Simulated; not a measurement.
# Li4S2Sr2F4, r2SCAN: a self-consistent calculation at fixed positions

Program: an electronic-structure code (development build), plane waves with its own PAW datasets. The cell is a stack of two films. It was generated, and needn't be a real material.

## Input

Lengths are in Å, energies in eV and positions fractional. Keys for the starting density, mixing and convergence are left out.

```yaml
crystal:
  lattice:
    - [4.124643, -0.007522, 0.0038]
    - [2.055807, 3.570518, 0.004511]
    - [0.013112, 0.010403, 14.198976]
  atoms:
    - { symbol: Li, position: [0.749198, 0.104349, 0.173485] }
    - { symbol: Li, position: [0.087018, 0.461454, 0.417663] }
    - { symbol: Li, position: [0.096989, 0.426463, 0.058001] }
    - { symbol: Li, position: [0.424861, 0.762991, 0.297032] }
    - { symbol: S, position: [0.471677, 0.745919, 0.125635] }
    - { symbol: S, position: [0.763638, 0.087086, 0.357216] }
    - { symbol: Sr, position: [0.603, 0.530785, 0.616619] }
    - { symbol: Sr, position: [0.886064, 0.878458, 0.836448] }
    - { symbol: F, position: [0.880084, 0.921228, 0.669738] }
    - { symbol: F, position: [0.240067, 0.268152, 0.896333] }
    - { symbol: F, position: [0.260387, 0.171325, 0.561723] }
    - { symbol: F, position: [0.531155, 0.56545, 0.787729] }
kpoints:
  mp_grid: { grid: [5, 5, 2], shift: [0.0, 0.5, 0.0] }
magnetization:
  spin_polarized: false
scf:
  occupations: { method: fermi_dirac }
  lower_state_search: "off"
hamiltonian:
  pseudopotentials: { kind: paw }
  xc: r2scan
basis:
  ecutwfc: 500
```

## Result

- Free energy: -13002.7145 eV per cell, -1083.5595 eV per atom (its zero depends on the PAW datasets)
- Energy extrapolated to zero smearing: -13002.7145 eV per cell
- Valence electrons: 72
- k-points at the start of the run: 26
- Spin: not polarised

Electrons near each atom are the smooth valence density's integral over a sphere (radii in Å: Li 1.40, S 1.32, Sr 1.40, F 0.96). The spheres may overlap, only waves up to 11 Å⁻¹ are summed, and the values aren't ionic charges.

| Atom | Electrons |
|---|---|
| Li 1 | 2.83 |
| Li 2 | 2.69 |
| Li 3 | 2.61 |
| Li 4 | 2.79 |
| S 5 | 5.38 |
| S 6 | 5.36 |
| Sr 7 | 8.06 |
| Sr 8 | 8.07 |
| F 9 | 6.77 |
| F 10 | 6.74 |
| F 11 | 6.74 |
| F 12 | 6.77 |

Long-wave Fourier components of the smooth valence density, as its integral over the cell times exp(-iG·r), in electrons:

| h k l | d, Å | Re | Im |
|---|---|---|---|
| 0 0 1 | 14.199 | -3.64 | 17.6 |
| 0 0 2 | 7.099 | -7.67 | -2.06 |
| 0 0 3 | 4.733 | -4.24 | 4.88 |
| 1 0 0 | 3.578 | -3.50 | 2.11 |
| 0 1 0 | 3.574 | 1.55 | -0.02 |
| 1 1 0 | 3.567 | 0.49 | 1.47 |
| 0 0 4 | 3.550 | -20.2 | -9.87 |
| 1 0 1 | 3.470 | -1.39 | -1.83 |
| 1 0 -1 | 3.469 | 2.37 | -4.26 |
| 0 1 1 | 3.467 | -4.08 | 0.05 |
| 0 1 -1 | 3.465 | -0.41 | 4.90 |
| 1 1 1 | 3.461 | -5.55 | 3.17 |
| 1 1 -1 | 3.458 | 0.47 | 0.33 |
| 1 0 2 | 3.196 | 6.93 | -7.87 |

This state isn't known to be the ground state.
